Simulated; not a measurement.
# Cl, a composed functional: a self-consistent calculation at fixed positions

Program: an electronic-structure code (development build), plane waves with its own PAW datasets. The system is an isolated atom, molecule or cluster in a periodic box.

## Input

Lengths are in Å, energies in eV and positions fractional. Keys for the starting density, mixing and convergence are left out.

```yaml
crystal:
  lattice:
    - [9.688243, 0.0, 0.0]
    - [0.0, 10.773267, 0.0]
    - [0.0, 0.0, 10.71226]
  atoms:
    - { symbol: Cl, position: [0.783565, 0.039988, 0.369539] }
kpoints:
  mp_grid: { grid: [1, 1, 1], shift: [0.0, 0.0, 0.0] }
magnetization:
  spin_polarized: false
scf:
  occupations: { method: fermi_dirac }
  lower_state_search: "off"
hamiltonian:
  pseudopotentials: { kind: paw }
  xc: { exchange: { pbe: 0.18, slater: 0.82 }, correlation: vwn5 }
basis:
  ecutwfc: 420
```

## Result

- Free energy: -1052.0152 eV per cell, -1052.0152 eV per atom (its zero depends on the PAW datasets)
- Energy extrapolated to zero smearing: -1051.8800 eV per cell
- Valence electrons: 7
- k-points at the start of the run: 1
- Spin: not polarised

Electrons near each atom are the smooth valence density's integral over a sphere (radii in Å: Cl 1.28). The spheres may overlap, only waves up to 11 Å⁻¹ are summed, and the values aren't ionic charges.

| Atom | Electrons |
|---|---|
| Cl 1 | 5.81 |

Long-wave Fourier components of the smooth valence density, as its integral over the cell times exp(-iG·r), in electrons:

| h k l | d, Å | Re | Im |
|---|---|---|---|
| 0 1 0 | 10.773 | 6.39 | -1.64 |
| 0 0 1 | 10.712 | -4.50 | -4.82 |
| 1 0 0 | 9.688 | 1.36 | 6.37 |
| 0 1 1 | 7.596 | -5.24 | -3.35 |
| 0 1 -1 | 7.596 | -2.98 | 5.46 |
| 1 1 0 | 7.204 | 2.74 | 5.50 |
| 1 -1 0 | 7.204 | -0.25 | 6.14 |
| 1 0 1 | 7.185 | 3.51 | -5.03 |
| 1 0 -1 | 7.185 | -5.26 | -3.16 |
| 1 1 1 | 5.978 | 2.03 | -5.43 |
| 1 1 -1 | 5.978 | -5.55 | -1.65 |
| 1 -1 1 | 5.978 | 4.39 | -3.78 |
| 1 -1 -1 | 5.978 | -4.07 | -4.12 |
| 0 2 0 | 5.387 | 4.86 | -2.67 |

This state isn't known to be the ground state.
